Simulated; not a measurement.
# TmAs, PBE +U: a self-consistent calculation at fixed positions

Program: an electronic-structure code (development build), plane waves with its own PAW datasets. The cell is a known structure type with other elements put in, at an estimated volume. It was generated, and needn't be a real material.

## Input

Lengths are in Å, energies in eV and positions fractional. Keys for the starting density, mixing and convergence are left out.

```yaml
crystal:
  lattice:
    - [0.0, 2.86965563, 2.86965563]
    - [2.86965563, 0.0, 2.86965563]
    - [2.86965563, 2.86965563, 0.0]
  symmetry: { detect: false, time_reversal: true }
  atoms:
    - { symbol: Tm, position: [0.0, 0.0, 0.0], spin: 2.0 }
    - { symbol: As, position: [0.5, 0.5, 0.5] }
kpoints:
  mp_grid: { grid: [5, 5, 5], shift: [0.0, 0.0, 0.0] }
magnetization:
  spin_polarized: true
scf:
  occupations: { method: gaussian, width: 0.0143 }
hamiltonian:
  pseudopotentials: { kind: paw }
  xc: pbe
  hubbard:
    projectors: all-electron-ortho-atomic
    sites: [{ species: Tm, l: f, u_eff: 3.76 }]
basis:
  ecutwfc: 420
```

## Result

- Free energy: -17769.5667 eV per cell, -8884.7833 eV per atom (its zero depends on the PAW datasets)
- Energy extrapolated to zero smearing: -17769.5660 eV per cell
- Valence electrons: 38
- k-points at the start of the run: 63
- Spin: collinear
- Total spin moment of the cell: about 1.8 μB

Electrons near each atom are the smooth valence density's integral over a sphere (radii in Å: Tm 1.40, As 1.40). The spheres may overlap, only waves up to 11 Å⁻¹ are summed, and the values aren't ionic charges. The spin moments are the program's own, from other spheres that don't overlap.

| Atom | Electrons | Spin moment, μB |
|---|---|---|
| Tm 1 | 20.76 | 1.75 |
| As 2 | 14.21 | -0.01 |

Eigenvalues of the Hubbard occupation matrices (spin up; spin down):

- Tm 1 4f: 1.00 1.00 1.00 1.00 1.00 1.00 1.00; 0.02 0.26 1.00 1.00 1.00 1.00 1.00

Long-wave Fourier components of the smooth valence density, as its integral over the cell times exp(-iG·r), in electrons:

| h k l | d, Å | Re | Im |
|---|---|---|---|
| 0 1 0 | 3.314 | 5.71 | 0.00 |
| 1 0 0 | 3.314 | 5.72 | 0.00 |
| 1 1 1 | 3.314 | 5.71 | 0.00 |
| 0 0 1 | 3.314 | 5.72 | 0.00 |
| 0 1 1 | 2.870 | 25.0 | 0.00 |
| 1 0 1 | 2.870 | 25.0 | 0.00 |
| 1 1 0 | 2.870 | 25.0 | 0.00 |
| 0 1 -1 | 2.029 | 18.9 | 0.00 |
| 1 0 -1 | 2.029 | 18.9 | 0.00 |
| 1 1 2 | 2.029 | 18.9 | 0.00 |
| 1 2 1 | 2.029 | 18.9 | 0.00 |
| 1 -1 0 | 2.029 | 18.9 | 0.00 |
| 2 1 1 | 2.029 | 18.9 | 0.00 |
| 1 2 2 | 1.730 | 3.81 | 0.00 |

This state isn't known to be the ground state. An open f shell has many self-consistent states, and a run often ends in a higher one.
